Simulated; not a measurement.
# ScGaNi2, a composed functional: a self-consistent calculation at fixed positions

Program: an electronic-structure code (development build), plane waves with its own PAW datasets. The cell is a slab in vacuum. It was generated, and needn't be a real material.

## Input

Lengths are in Å, energies in eV and positions fractional. Keys for the starting density, mixing and convergence are left out.

```yaml
crystal:
  lattice:
    - [4.299196, 0.0, 0.0]
    - [2.14885, 3.724358, 0.0]
    - [0.0, 0.0, 19.56762579]
  atoms:
    - { symbol: Sc, position: [0.382811, 0.310951, 0.46517452] }
    - { symbol: Ga, position: [0.715912, 0.680922, 0.56560903] }
    - { symbol: Ni, position: [0.029897, 0.051404, 0.51458088] }
    - { symbol: Ni, position: [0.649949, 0.71154, 0.43439097] }
kpoints:
  mp_grid: { grid: [5, 5, 1], shift: [0.0, 0.0, 0.0] }
magnetization:
  spin_polarized: false
scf:
  occupations: { method: fermi_dirac }
  lower_state_search: "off"
hamiltonian:
  pseudopotentials: { kind: paw }
  xc: { exchange: rpw86, correlation: lda }
efield:
  axis: 3
  dipole_correction: true
  amplitude: -0.024
basis:
  ecutwfc: 420
```

## Result

- Free energy: -17821.1713 eV per cell, -4455.2928 eV per atom (its zero depends on the PAW datasets)
- Energy extrapolated to zero smearing: -17821.1299 eV per cell
- Valence electrons: 60
- k-points at the start of the run: 13
- Spin: not polarised

Electrons near each atom are the smooth valence density's integral over a sphere (radii in Å: Sc 1.40, Ga 1.40, Ni 1.38). The spheres may overlap, only waves up to 11 Å⁻¹ are summed, and the values aren't ionic charges.

| Atom | Electrons |
|---|---|
| Sc 1 | 9.73 |
| Ga 2 | 11.87 |
| Ni 3 | 17.55 |
| Ni 4 | 17.56 |

Long-wave Fourier components of the smooth valence density, as the integral over the cell of the density times exp(-iG·r), in electrons:

| h k l | d, Å | Re | Im |
|---|---|---|---|
| 0 0 1 | 19.568 | -56.5 | -2.71 |
| 0 0 2 | 9.784 | 46.8 | 4.84 |
| 0 0 3 | 6.522 | -33.2 | -5.96 |
| 0 0 4 | 4.892 | 18.5 | 5.86 |
| 0 0 5 | 3.913 | -5.27 | -4.55 |
| 0 1 0 | 3.724 | 3.71 | 12.0 |
| 1 0 0 | 3.724 | -1.68 | 14.2 |
| 1 1 0 | 3.723 | -7.15 | -17.9 |
| 0 1 1 | 3.659 | -3.20 | -8.60 |
| 0 1 -1 | 3.659 | -5.48 | -11.8 |
| 1 0 1 | 3.658 | 0.77 | -7.28 |
| 1 0 -1 | 3.658 | 0.59 | -17.5 |
| 1 1 1 | 3.658 | 5.63 | 18.9 |
| 1 1 -1 | 3.658 | 5.63 | 14.2 |

This state isn't known to be the ground state. Spin polarisation was switched off, and a magnetic state may lie much lower.
